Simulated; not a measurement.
# Ru4Se8, a composed functional: a self-consistent calculation at fixed positions

Program: an electronic-structure code (development build), plane waves with its own PAW datasets. The cell is a slab in vacuum. It was generated, and needn't be a real material.

## Input

Lengths are in Å, energies in eV and positions fractional. Keys for the starting density, mixing and convergence are left out.

```yaml
crystal:
  lattice:
    - [5.851723, 0.0, 0.0]
    - [0.16049, 8.855048, 0.0]
    - [0.0, 0.0, 20.18308644]
  atoms:
    - { symbol: Ru, position: [0.03134, 0.688579, 0.54322267] }
    - { symbol: Ru, position: [0.014696, 0.185119, 0.5263528] }
    - { symbol: Ru, position: [0.491624, 0.925235, 0.42114471] }
    - { symbol: Ru, position: [0.462743, 0.451897, 0.42362312] }
    - { symbol: Se, position: [0.357937, 0.175944, 0.47505578] }
    - { symbol: Se, position: [0.642776, 0.540878, 0.52607096] }
    - { symbol: Se, position: [0.132998, 0.564226, 0.42532082] }
    - { symbol: Se, position: [0.849341, 0.92709, 0.4722578] }
    - { symbol: Se, position: [0.568485, 0.20836, 0.56944315] }
    - { symbol: Se, position: [0.353196, 0.810197, 0.52101555] }
    - { symbol: Se, position: [0.942225, 0.30545, 0.42333399] }
    - { symbol: Se, position: [0.121298, 0.432451, 0.57885529] }
kpoints:
  mp_grid: { grid: [3, 2, 1], shift: [0.0, 0.0, 0.0] }
magnetization:
  spin_polarized: false
scf:
  occupations: { method: fermi_dirac, width: 0.0812 }
  lower_state_search: "off"
hamiltonian:
  pseudopotentials: { kind: paw }
  xc: { exchange: r2scan, correlation: pbesol }
efield:
  axis: 3
  dipole_correction: true
basis:
  ecutwfc: 500
```

## Result

- Free energy: -67457.7721 eV per cell, -5621.4810 eV per atom (its zero depends on the PAW datasets)
- Energy extrapolated to zero smearing: -67457.6753 eV per cell
- Valence electrons: 192
- k-points at the start of the run: 4
- Spin: not polarised

Electrons near each atom are the smooth valence density's integral over a sphere (radii in Å: Ru 1.40, Se 1.40). The spheres may overlap, only waves up to 11 Å⁻¹ are summed, and the values aren't ionic charges.

| Atom | Electrons |
|---|---|
| Ru 1 | 15.12 |
| Ru 2 | 15.19 |
| Ru 3 | 15.02 |
| Ru 4 | 15.16 |
| Se 5 | 15.35 |
| Se 6 | 14.89 |
| Se 7 | 15.27 |
| Se 8 | 15.09 |
| Se 9 | 15.01 |
| Se 10 | 15.21 |
| Se 11 | 15.03 |
| Se 12 | 14.99 |

Long-wave Fourier components of the smooth valence density, as its integral over the cell times exp(-iG·r), in electrons:

| h k l | d, Å | Re | Im |
|---|---|---|---|
| 0 0 1 | 20.183 | -178 | -8.73 |
| 0 0 2 | 10.091 | 139 | 13.7 |
| 0 1 0 | 8.855 | -18.4 | -15.7 |
| 0 1 1 | 8.109 | 16.4 | 11.7 |
| 0 1 -1 | 8.109 | 13.3 | 14.8 |
| 0 0 3 | 6.728 | -86.9 | -12.9 |
| 0 1 2 | 6.656 | -7.38 | -3.08 |
| 0 1 -2 | 6.656 | -3.27 | -9.86 |
| 1 0 0 | 5.851 | 2.27 | -16.9 |
| 1 0 1 | 5.619 | -3.40 | 19.7 |
| 1 0 -1 | 5.619 | -1.18 | 10.5 |
| 0 1 3 | 5.357 | -6.18 | -8.04 |
| 0 1 -3 | 5.357 | -7.99 | 3.31 |
| 1 0 2 | 5.062 | 4.25 | -18.1 |

This state isn't known to be the ground state.
